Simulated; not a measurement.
# Ce4Ag2As2, a composed functional: a self-consistent calculation at fixed positions

Program: an electronic-structure code (development build), plane waves with its own PAW datasets. The cell is a known structure type with other elements put in, then strained and with its atoms displaced. It was generated, and needn't be a real material.

## Input

Lengths are in Å, energies in eV and positions fractional. Keys for the starting density, mixing and convergence are left out.

```yaml
crystal:
  lattice:
    - [4.80916, 4.051606, 0.022131]
    - [4.856505, -4.108149, -0.016086]
    - [-0.003845, -0.029026, -6.218816]
  atoms:
    - { symbol: Ce, position: [0.679877, 0.974277, 0.723339] }
    - { symbol: Ce, position: [0.330098, 0.033962, 0.238083] }
    - { symbol: Ce, position: [0.975642, 0.67601, 0.279363] }
    - { symbol: Ce, position: [0.017363, 0.318081, 0.777243] }
    - { symbol: Ag, position: [0.530426, 0.514357, 0.002286] }
    - { symbol: Ag, position: [0.496711, 0.498303, 0.522233] }
    - { symbol: As, position: [0.215098, 0.805073, 0.746276] }
    - { symbol: As, position: [0.78672, 0.216561, 0.252675] }
kpoints:
  mp_grid: { grid: [3, 3, 3], shift: [0.5, 0.5, 0.0] }
magnetization:
  spin_polarized: false
scf:
  occupations: { method: fermi_dirac }
  lower_state_search: "off"
hamiltonian:
  pseudopotentials: { kind: paw }
  xc: { exchange: b88, correlation: lyp }
basis:
  ecutwfc: 420
```

## Result

- Free energy: -51326.8321 eV per cell, -6415.8540 eV per atom (its zero depends on the PAW datasets)
- Energy extrapolated to zero smearing: -51326.2030 eV per cell
- Valence electrons: 116
- k-points at the start of the run: 14
- Spin: not polarised

Electrons near each atom are the smooth valence density's integral over a sphere (radii in Å: Ce 1.40, Ag 1.40, As 1.40). The spheres may overlap, only waves up to 11 Å⁻¹ are summed, and the values aren't ionic charges.

| Atom | Electrons |
|---|---|
| Ce 1 | 9.31 |
| Ce 2 | 9.29 |
| Ce 3 | 9.29 |
| Ce 4 | 9.30 |
| Ag 5 | 17.99 |
| Ag 6 | 17.99 |
| As 7 | 13.94 |
| As 8 | 13.95 |

Long-wave Fourier components of the smooth valence density, as its integral over the cell times exp(-iG·r), in electrons:

| h k l | d, Å | Re | Im |
|---|---|---|---|
| 0 1 0 | 6.271 | -16.6 | 0.23 |
| 0 0 1 | 6.219 | -1.38 | 2.08 |
| 1 0 0 | 6.199 | -18.0 | 3.56 |
| 1 1 0 | 4.833 | 38.5 | -5.65 |
| 0 1 1 | 4.430 | -14.0 | -1.30 |
| 1 0 -1 | 4.408 | -12.7 | 2.97 |
| 0 1 -1 | 4.402 | 12.4 | -1.09 |
| 1 0 1 | 4.373 | 13.2 | -0.17 |
| 1 -1 0 | 4.080 | 1.37 | -2.64 |
| 1 1 -1 | 3.818 | -2.10 | -10.5 |
| 1 1 1 | 3.813 | 1.18 | -4.86 |
| 1 -1 -1 | 3.426 | 11.0 | -3.31 |
| 1 -1 1 | 3.397 | -9.57 | 1.54 |
| 0 2 0 | 3.135 | 11.4 | -0.39 |

This state isn't known to be the ground state.
